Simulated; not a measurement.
# Ga4Pt2, a composed functional: a self-consistent calculation at fixed positions

Program: an electronic-structure code (development build), plane waves with its own PAW datasets. The cell is a known structure type with other elements put in, then strained and with its atoms displaced. It was generated, and needn't be a real material.

## Input

Lengths are in Å, energies in eV and positions fractional. Keys for the starting density, mixing and convergence are left out.

```yaml
crystal:
  lattice:
    - [1.618958, 2.805833, 0.004009]
    - [-1.623725, 2.808585, 0.000295]
    - [0.014911, -1.862558, 11.606305]
  atoms:
    - { symbol: Ga, position: [0.275154, 0.278944, 0.878216] }
    - { symbol: Ga, position: [0.686835, 0.737134, 0.123771] }
    - { symbol: Ga, position: [0.128209, 0.126326, 0.364921] }
    - { symbol: Ga, position: [0.902751, 0.840894, 0.629833] }
    - { symbol: Pt, position: [0.418346, 0.416434, 0.241926] }
    - { symbol: Pt, position: [0.599211, 0.572895, 0.750067] }
kpoints:
  mp_grid: { grid: [6, 6, 2], shift: [0.5, 0.5, 0.5] }
magnetization:
  spin_polarized: false
scf:
  occupations: { method: fermi_dirac }
  lower_state_search: "off"
hamiltonian:
  pseudopotentials: { kind: paw }
  xc: { exchange: { rpbe: 0.68, slater: 0.32 }, correlation: lda }
basis:
  ecutwfc: 420
```

## Result

- Free energy: -40152.6030 eV per cell, -6692.1005 eV per atom (its zero depends on the PAW datasets)
- Energy extrapolated to zero smearing: -40152.5660 eV per cell
- Valence electrons: 88
- k-points at the start of the run: 36
- Spin: not polarised

Electrons near each atom are the smooth valence density's integral over a sphere (radii in Å: Ga 1.40, Pt 1.40). The spheres may overlap, only waves up to 11 Å⁻¹ are summed, and the values aren't ionic charges.

| Atom | Electrons |
|---|---|
| Ga 1 | 12.35 |
| Ga 2 | 12.55 |
| Ga 3 | 12.44 |
| Ga 4 | 12.52 |
| Pt 5 | 17.66 |
| Pt 6 | 17.59 |

Long-wave Fourier components of the smooth valence density, as its integral over the cell times exp(-iG·r), in electrons:

| h k l | d, Å | Re | Im |
|---|---|---|---|
| 0 0 1 | 11.608 | 1.98 | -0.37 |
| 0 0 2 | 5.804 | -32.6 | -1.65 |
| 0 0 3 | 3.869 | 0.45 | 0.91 |
| 0 0 4 | 2.902 | -14.4 | 1.43 |
| 0 1 0 | 2.801 | -9.51 | 0.63 |
| 1 1 -1 | 2.798 | -10.9 | 0.19 |
| 1 0 0 | 2.797 | -8.80 | -0.89 |
| 0 1 -1 | 2.775 | -1.75 | 0.91 |
| 1 1 0 | 2.772 | -6.58 | -1.31 |
| 1 0 -1 | 2.769 | -5.01 | -2.67 |
| 0 1 1 | 2.673 | -16.3 | -3.16 |
| 1 0 1 | 2.673 | -19.7 | 2.61 |
| 1 1 -2 | 2.671 | -20.8 | 1.72 |
| 0 1 -2 | 2.607 | -13.5 | -0.64 |

This state isn't known to be the ground state.
